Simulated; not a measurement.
# MoNd, r2SCAN +U with spin-orbit coupling: a self-consistent calculation at fixed positions

Program: an electronic-structure code (development build), plane waves with its own PAW datasets. The cell is a known structure type with other elements put in, at an estimated volume. It was generated, and needn't be a real material.

## Input

Lengths are in Å, energies in eV and positions fractional. Keys for the starting density, mixing and convergence are left out.

```yaml
crystal:
  lattice:
    - [0.0, 2.750962, 2.750962]
    - [2.750962, 0.0, 2.750962]
    - [2.750962, 2.750962, 0.0]
  atoms:
    - { symbol: Mo, position: [0.5, 0.5, 0.5] }
    - { symbol: Nd, position: [0.0, 0.0, 0.0] }
kpoints:
  mp_grid: { grid: [6, 6, 6], shift: [0.0, 0.0, 0.0] }
magnetization:
  noncollinear: true
  spin_orbit: true
scf:
  occupations: { method: fermi_dirac, width: 0.0327 }
hamiltonian:
  pseudopotentials: { kind: paw_fr }
  xc: r2scan
  hubbard:
    projectors: all-electron-ortho-atomic
    sites: [{ species: Mo, l: d, u_eff: 6.57 }]
basis:
  ecutwfc: 500
```

## Result

- Free energy: -12278.8629 eV per cell, -6139.4315 eV per atom (its zero depends on the PAW datasets)
- Energy extrapolated to zero smearing: -12278.8514 eV per cell
- Valence electrons: 28
- k-points at the start of the run: 16
- Spin: spinor wavefunctions, with every site's spin moment under 0.01 μB

Electrons near each atom are the smooth valence density's integral over a sphere (radii in Å: Mo 1.40, Nd 1.40). The spheres may overlap, only waves up to 11 Å⁻¹ are summed, and the values aren't ionic charges.

| Atom | Electrons |
|---|---|
| Mo 1 | 12.91 |
| Nd 2 | 12.02 |

Eigenvalues of the Hubbard occupation matrices (spin and orbital together):

- Mo 1 4d: 0.29 0.29 0.37 0.37 0.37 0.37 0.81 0.81 0.81 0.81

Long-wave Fourier components of the smooth valence density, as its integral over the cell times exp(-iG·r), in electrons:

| h k l | d, Å | Re | Im |
|---|---|---|---|
| 0 0 1 | 3.176 | -1.21 | 0.00 |
| 0 1 0 | 3.176 | -1.21 | 0.00 |
| 1 0 0 | 3.176 | -1.21 | 0.00 |
| 1 1 1 | 3.176 | -1.21 | 0.00 |
| 0 1 1 | 2.751 | 12.8 | 0.00 |
| 1 0 1 | 2.751 | 12.8 | 0.00 |
| 1 1 0 | 2.751 | 12.8 | 0.00 |
| 0 1 -1 | 1.945 | 6.99 | 0.00 |
| 1 0 -1 | 1.945 | 6.99 | 0.00 |
| 1 1 2 | 1.945 | 6.99 | 0.00 |
| 1 2 1 | 1.945 | 6.99 | 0.00 |
| 1 -1 0 | 1.945 | 6.99 | 0.00 |
| 2 1 1 | 1.945 | 6.99 | 0.00 |
| 0 1 2 | 1.659 | -1.37 | 0.00 |

A later search on this cell and these settings reached a state 2142 meV per atom lower, so the state above isn't the ground state. An open f shell has many self-consistent states, and a run often ends in a higher one.
